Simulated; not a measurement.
# La4Ir12B8, r2SCAN: a self-consistent calculation at fixed positions

Program: an electronic-structure code (development build), plane waves with its own PAW datasets. The cell is a slab in vacuum. It was generated, and needn't be a real material.

## Input

Lengths are in Å, energies in eV and positions fractional. Keys for the starting density, mixing and convergence are left out.

```yaml
crystal:
  lattice:
    - [3.15524, 0.0, 0.0]
    - [0.001959, 5.591182, 0.0]
    - [0.0, 0.0, 29.568826]
  atoms:
    - { symbol: La, position: [0.956596, 0.589693, 0.134549] }
    - { symbol: La, position: [0.983617, 0.105858, 0.303462] }
    - { symbol: La, position: [0.903353, 0.605341, 0.464147] }
    - { symbol: La, position: [0.875267, 0.111118, 0.627841] }
    - { symbol: Ir, position: [0.452399, 0.105406, 0.136235] }
    - { symbol: Ir, position: [0.451862, 0.599881, 0.300735] }
    - { symbol: Ir, position: [0.427668, 0.099238, 0.464494] }
    - { symbol: Ir, position: [0.395022, 0.607971, 0.632507] }
    - { symbol: Ir, position: [0.490397, 0.338086, 0.053332] }
    - { symbol: Ir, position: [0.448002, 0.848799, 0.219685] }
    - { symbol: Ir, position: [0.398551, 0.355123, 0.384948] }
    - { symbol: Ir, position: [0.390479, 0.849231, 0.54378] }
    - { symbol: Ir, position: [0.487039, 0.814176, 0.052998] }
    - { symbol: Ir, position: [0.454225, 0.330389, 0.21786] }
    - { symbol: Ir, position: [0.441396, 0.85123, 0.384106] }
    - { symbol: Ir, position: [0.40875, 0.35803, 0.548744] }
    - { symbol: B, position: [0.020939, 0.081908, 0.083183] }
    - { symbol: B, position: [0.965687, 0.596512, 0.247127] }
    - { symbol: B, position: [0.922411, 0.086895, 0.410155] }
    - { symbol: B, position: [0.883711, 0.611542, 0.572456] }
    - { symbol: B, position: [0.992495, 0.581817, 0.029478] }
    - { symbol: B, position: [0.954367, 0.087876, 0.192354] }
    - { symbol: B, position: [0.937132, 0.581198, 0.35632] }
    - { symbol: B, position: [0.888913, 0.092227, 0.520201] }
kpoints:
  mp_grid: { grid: [6, 3, 1], shift: [0.0, 0.0, 0.0] }
magnetization:
  spin_polarized: false
scf:
  occupations: { method: fermi_dirac }
  lower_state_search: "off"
hamiltonian:
  pseudopotentials: { kind: paw }
  xc: r2scan
basis:
  ecutwfc: 500
```

## Result

- Free energy: -169706.2445 eV per cell, -7071.0935 eV per atom (its zero depends on the PAW datasets)
- Energy extrapolated to zero smearing: -169706.0519 eV per cell
- Valence electrons: 272
- k-points at the start of the run: 10
- Spin: not polarised

Electrons near each atom are the smooth valence density's integral over a sphere (radii in Å: La 1.40, Ir 1.40, B 1.15). The spheres may overlap, only waves up to 11 Å⁻¹ are summed, and the values aren't ionic charges.

| Atom | Electrons |
|---|---|
| La 1 | 8.30 |
| La 2 | 8.32 |
| La 3 | 8.34 |
| La 4 | 8.28 |
| Ir 5 | 16.25 |
| Ir 6 | 16.22 |
| Ir 7 | 16.25 |
| Ir 8 | 15.81 |
| Ir 9 | 16.11 |
| Ir 10 | 16.24 |
| Ir 11 | 16.31 |
| Ir 12 | 16.31 |
| Ir 13 | 16.11 |
| Ir 14 | 16.22 |
| Ir 15 | 16.27 |
| Ir 16 | 16.19 |
| B 17 | 2.95 |
| B 18 | 2.95 |
| B 19 | 3.07 |
| B 20 | 2.95 |
| B 21 | 2.85 |
| B 22 | 3.07 |
| B 23 | 3.02 |
| B 24 | 3.01 |

Long-wave Fourier components of the smooth valence density, as its integral over the cell times exp(-iG·r), in electrons:

| h k l | d, Å | Re | Im |
|---|---|---|---|
| 0 0 1 | 29.569 | -59.1 | -100 |
| 0 0 2 | 14.784 | 28.7 | -47.3 |
| 0 0 3 | 9.856 | -3.68 | -2.18 |
| 0 0 4 | 7.392 | -13.5 | -27.9 |
| 0 0 5 | 5.914 | 18.6 | -20.3 |
| 0 1 0 | 5.591 | -1.88 | 0.55 |
| 0 1 1 | 5.494 | -3.05 | -8.66 |
| 0 1 -1 | 5.494 | 6.23 | 2.01 |
| 0 1 2 | 5.230 | 6.10 | -5.31 |
| 0 1 -2 | 5.230 | 10.2 | -4.83 |
| 0 0 6 | 4.928 | -14.7 | -32.0 |
| 0 1 3 | 4.863 | -35.2 | 3.74 |
| 0 1 -3 | 4.863 | -14.9 | 30.7 |
| 0 1 4 | 4.459 | 13.4 | 17.9 |

This state isn't known to be the ground state.
